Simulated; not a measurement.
# NC2H3, a composed functional: a self-consistent calculation at fixed positions

Program: an electronic-structure code (development build), plane waves with its own PAW datasets. The system is an isolated atom, molecule or cluster in a periodic box.

## Input

Lengths are in Å, energies in eV and positions fractional. Keys for the starting density, mixing and convergence are left out.

```yaml
crystal:
  lattice:
    - [12.491755, 0.0, 0.0]
    - [0.0, 10.956226, 0.0]
    - [0.0, 0.0, 11.177328]
  atoms:
    - { symbol: "N", position: [0.622751345, 0.499927668, 0.454330809] }
    - { symbol: C, position: [0.536799997, 0.515874094, 0.47278046] }
    - { symbol: C, position: [0.419583525, 0.516122266, 0.50170577] }
    - { symbol: H, position: [0.377248655, 0.553220395, 0.421612191] }
    - { symbol: H, position: [0.40813207, 0.569879479, 0.578387809] }
    - { symbol: H, position: [0.385656368, 0.430120521, 0.516758968] }
kpoints:
  mp_grid: { grid: [1, 1, 1], shift: [0.0, 0.0, 0.0] }
magnetization:
  spin_polarized: false
scf:
  occupations: { method: fixed }
  lower_state_search: "off"
hamiltonian:
  pseudopotentials: { kind: paw }
  xc: { exchange: r2scan, correlation: pbe }
basis:
  ecutwfc: 500
```

## Result

- Free energy: -935.8303 eV per cell, -155.9717 eV per atom (its zero depends on the PAW datasets)
- Valence electrons: 16
- k-points at the start of the run: 1
- Spin: not polarised

Electrons near each atom are the smooth valence density's integral over a sphere (radii in Å: N 1.02, C 1.06, H 0.66). The spheres may overlap, only waves up to 11 Å⁻¹ are summed, and the values aren't ionic charges.

| Atom | Electrons |
|---|---|
| N 1 | 5.42 |
| C 2 | 5.06 |
| C 3 | 4.71 |
| H 4 | 0.84 |
| H 5 | 0.93 |
| H 6 | 0.93 |

Long-wave Fourier components of the smooth valence density, as its integral over the cell times exp(-iG·r), in electrons:

| h k l | d, Å | Re | Im |
|---|---|---|---|
| 1 0 0 | 12.492 | -12.8 | 0.89 |
| 0 0 1 | 11.177 | -15.0 | -1.96 |
| 0 1 0 | 10.956 | -15.2 | 1.05 |
| 1 0 1 | 8.330 | 13.2 | 0.64 |
| 1 0 -1 | 8.330 | 10.8 | -2.27 |
| 1 1 0 | 8.237 | 12.4 | -1.90 |
| 1 -1 0 | 8.237 | 11.9 | -0.07 |
| 0 1 1 | 7.824 | 14.2 | 0.97 |
| 0 1 -1 | 7.824 | 14.1 | -2.85 |
| 1 1 1 | 6.631 | -12.8 | 0.30 |
| 1 1 -1 | 6.631 | -10.5 | 3.15 |
| 1 -1 1 | 6.631 | -12.2 | -1.33 |
| 1 -1 -1 | 6.631 | -10.1 | 1.49 |
| 2 0 0 | 6.246 | 5.45 | -0.80 |

This state isn't known to be the ground state.
